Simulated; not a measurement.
# Ni2SnV, r2SCAN with spin-orbit coupling: a self-consistent calculation at fixed positions

Program: an electronic-structure code (development build), plane waves with its own PAW datasets. The cell is strained, with displaced atoms. It was generated, and needn't be a real material.

## Input

Lengths are in Å, energies in eV and positions fractional. Keys for the starting density, mixing and convergence are left out.

```yaml
crystal:
  lattice:
    - [0.009266, 3.10894, 2.994917]
    - [3.11306, -0.074008, 3.078192]
    - [3.092422, 3.171575, -0.05337]
  atoms:
    - { symbol: Ni, position: [0.265259, 0.272898, 0.217003] }
    - { symbol: Ni, position: [0.729358, 0.798882, 0.738595] }
    - { symbol: Sn, position: [0.019459, 0.027993, 0.963918] }
    - { symbol: V, position: [0.515768, 0.48845, 0.487594] }
kpoints:
  mp_grid: { grid: [5, 5, 5], shift: [0.0, 0.0, 0.5] }
magnetization:
  noncollinear: true
  spin_orbit: true
scf:
  occupations: { method: fermi_dirac }
hamiltonian:
  pseudopotentials: { kind: paw_fr }
  xc: r2scan
basis:
  ecutwfc: 500
```

## Result

- Free energy: -20632.1111 eV per cell, -5158.0278 eV per atom (its zero depends on the PAW datasets)
- Energy extrapolated to zero smearing: -20632.0481 eV per cell
- Valence electrons: 63
- k-points at the start of the run: 63
- Spin: spinor wavefunctions, with every site's spin moment under 0.01 μB

Electrons near each atom are the smooth valence density's integral over a sphere (radii in Å: Ni 1.38, Sn 1.40, V 1.40). The spheres may overlap, only waves up to 11 Å⁻¹ are summed, and the values aren't ionic charges.

| Atom | Electrons |
|---|---|
| Ni 1 | 17.70 |
| Ni 2 | 17.72 |
| Sn 3 | 12.40 |
| V 4 | 11.96 |

Long-wave Fourier components of the smooth valence density, as the integral over the cell of the density times exp(-iG·r), in electrons:

| h k l | d, Å | Re | Im |
|---|---|---|---|
| 0 1 0 | 3.661 | 2.32 | -2.91 |
| 0 0 1 | 3.628 | 1.84 | 1.68 |
| 1 1 1 | 3.548 | -1.05 | -1.08 |
| 1 0 0 | 3.533 | -3.30 | -0.27 |
| 1 0 1 | 3.175 | -10.6 | -3.69 |
| 0 1 1 | 3.098 | -10.6 | 4.10 |
| 1 1 0 | 3.061 | -10.7 | 3.08 |
| 0 1 -1 | 2.253 | 33.5 | -10.6 |
| 1 -1 0 | 2.221 | 33.8 | 4.61 |
| 1 1 2 | 2.214 | 34.6 | 3.32 |
| 1 2 1 | 2.188 | 33.2 | -7.15 |
| 1 0 -1 | 2.167 | 33.3 | -5.74 |
| 2 1 1 | 2.157 | 33.9 | -2.55 |
| 1 -1 1 | 1.931 | -3.02 | 0.94 |

A later search on this cell and these settings reached a lower state, so the state above isn't the ground state.
